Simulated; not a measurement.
# Ti2Cl2N2, PBE with spin-orbit coupling: a self-consistent calculation at fixed positions

Program: an electronic-structure code (development build), plane waves with its own PAW datasets. The cell is a known structure type with other elements put in, at an estimated volume. It was generated, and needn't be a real material.

## Input

Lengths are in Å, energies in eV and positions fractional. Keys for the starting density, mixing and convergence are left out.

```yaml
crystal:
  lattice:
    - [3.50037916, 0.0, 0.0]
    - [0.0, 3.50037916, 0.0]
    - [0.0, 0.0, 7.41060597]
  atoms:
    - { symbol: Ti, position: [0.0, 0.5, 0.0839], spin: 1, spin_axis: [-0.98614, -0.06163, 0.15408] }
    - { symbol: Ti, position: [0.5, 0.0, 0.9161], spin: 1, spin_axis: [-0.98614, -0.06163, 0.15408] }
    - { symbol: Cl, position: [0.0, 0.5, 0.6503] }
    - { symbol: Cl, position: [0.5, 0.0, 0.3497] }
    - { symbol: "N", position: [0.0, 0.5, 0.33] }
    - { symbol: "N", position: [0.5, 0.0, 0.67] }
kpoints:
  mp_grid: { grid: [5, 5, 3], shift: [0.5, 0.5, 0.0] }
magnetization:
  noncollinear: true
  spin_orbit: true
scf:
  occupations: { method: fermi_dirac, width: 0.069 }
hamiltonian:
  pseudopotentials: { kind: paw_fr }
  xc: pbe
basis:
  ecutwfc: 420
```

## Result

- Free energy: -7919.4063 eV per cell, -1319.9010 eV per atom (its zero depends on the PAW datasets)
- Energy extrapolated to zero smearing: -7919.3575 eV per cell
- Valence electrons: 48
- k-points at the start of the run: 38
- Spin: spinor wavefunctions, with every site's spin moment under 0.01 μB

Electrons near each atom are the smooth valence density's integral over a sphere (radii in Å: Ti 1.40, Cl 1.28, N 1.02). The spheres may overlap, only waves up to 11 Å⁻¹ are summed, and the values aren't ionic charges.

| Atom | Electrons |
|---|---|
| Ti 1 | 11.26 |
| Ti 2 | 11.26 |
| Cl 3 | 6.00 |
| Cl 4 | 6.00 |
| N 5 | 4.57 |
| N 6 | 4.57 |

Long-wave Fourier components of the smooth valence density, as the integral over the cell of the density times exp(-iG·r), in electrons:

| h k l | d, Å | Re | Im |
|---|---|---|---|
| 0 0 1 | 7.411 | 6.89 | 0.00 |
| 0 0 2 | 3.705 | 1.46 | 0.00 |
| 0 1 1 | 3.165 | 0.00 | 7.76 |
| 0 1 -1 | 3.165 | 0.00 | -7.76 |
| 1 0 1 | 3.165 | 0.00 | -7.76 |
| 1 0 -1 | 3.165 | 0.00 | 7.76 |
| 0 1 2 | 2.545 | 0.00 | 11.2 |
| 0 1 -2 | 2.545 | 0.00 | -11.2 |
| 1 0 2 | 2.545 | 0.00 | -11.2 |
| 1 0 -2 | 2.545 | 0.00 | 11.2 |
| 1 1 0 | 2.475 | -22.7 | 0.00 |
| 1 -1 0 | 2.475 | -22.7 | 0.00 |
| 0 0 3 | 2.470 | 10.1 | 0.00 |
| 1 1 1 | 2.348 | -5.04 | 0.00 |

This state isn't known to be the ground state.
